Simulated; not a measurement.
# S4CdAl2, PBE: a self-consistent calculation at fixed positions

Program: an electronic-structure code (development build), plane waves with its own PAW datasets. The cell is a slab in vacuum. It was generated, and needn't be a real material.

## Input

Lengths are in Å, energies in eV and positions fractional. Keys for the starting density, mixing and convergence are left out.

```yaml
crystal:
  lattice:
    - [5.446043, 0.0, 0.0]
    - [0.061445, 5.534869, 0.0]
    - [0.0, 0.0, 20.46648287]
  atoms:
    - { symbol: S, position: [0.534842, 0.552326, 0.46405321] }
    - { symbol: S, position: [0.080136, 0.57235, 0.59826439] }
    - { symbol: S, position: [0.017971, 0.074291, 0.46304886] }
    - { symbol: S, position: [0.572358, 0.10773, 0.59999018] }
    - { symbol: Cd, position: [0.818412, 0.841814, 0.53009333] }
    - { symbol: Al, position: [0.80801, 0.315088, 0.40000982] }
    - { symbol: Al, position: [0.341687, 0.363591, 0.52577979] }
kpoints:
  mp_grid: { grid: [4, 3, 1], shift: [0.5, 0.5, 0.0] }
magnetization:
  spin_polarized: false
scf:
  occupations: { method: fermi_dirac }
hamiltonian:
  pseudopotentials: { kind: paw }
  xc: pbe
basis:
  ecutwfc: 420
```

## Result

- Free energy: -12937.7373 eV per cell, -1848.2482 eV per atom (its zero depends on the PAW datasets)
- Energy extrapolated to zero smearing: -12937.6367 eV per cell
- Valence electrons: 50
- k-points at the start of the run: 6
- Spin: not polarised

Electrons near each atom are the smooth valence density's integral over a sphere (radii in Å: S 1.32, Cd 1.40, Al 1.40). The spheres may overlap, only waves up to 11 Å⁻¹ are summed, and the values aren't ionic charges.

| Atom | Electrons |
|---|---|
| S 1 | 5.55 |
| S 2 | 5.15 |
| S 3 | 5.54 |
| S 4 | 5.14 |
| Cd 5 | 19.03 |
| Al 6 | 1.99 |
| Al 7 | 2.50 |

Long-wave Fourier components of the smooth valence density, as its integral over the cell times exp(-iG·r), in electrons:

| h k l | d, Å | Re | Im |
|---|---|---|---|
| 0 0 1 | 20.466 | -45.6 | 6.83 |
| 0 0 2 | 10.233 | 34.6 | -11.3 |
| 0 0 3 | 6.822 | -21.5 | 12.1 |
| 0 1 0 | 5.535 | 6.87 | 10.2 |
| 1 0 0 | 5.446 | 6.87 | 16.1 |
| 0 1 1 | 5.343 | -9.89 | -8.77 |
| 0 1 -1 | 5.343 | -3.95 | -12.2 |
| 1 0 1 | 5.263 | -8.30 | -14.8 |
| 1 0 -1 | 5.263 | -4.98 | -16.2 |
| 0 0 4 | 5.117 | 10.8 | -9.97 |
| 0 1 2 | 4.868 | 12.5 | 7.71 |
| 0 1 -2 | 4.868 | 1.40 | 14.0 |
| 1 0 2 | 4.807 | 9.64 | 12.2 |
| 1 0 -2 | 4.807 | 2.33 | 15.4 |

This state isn't known to be the ground state.
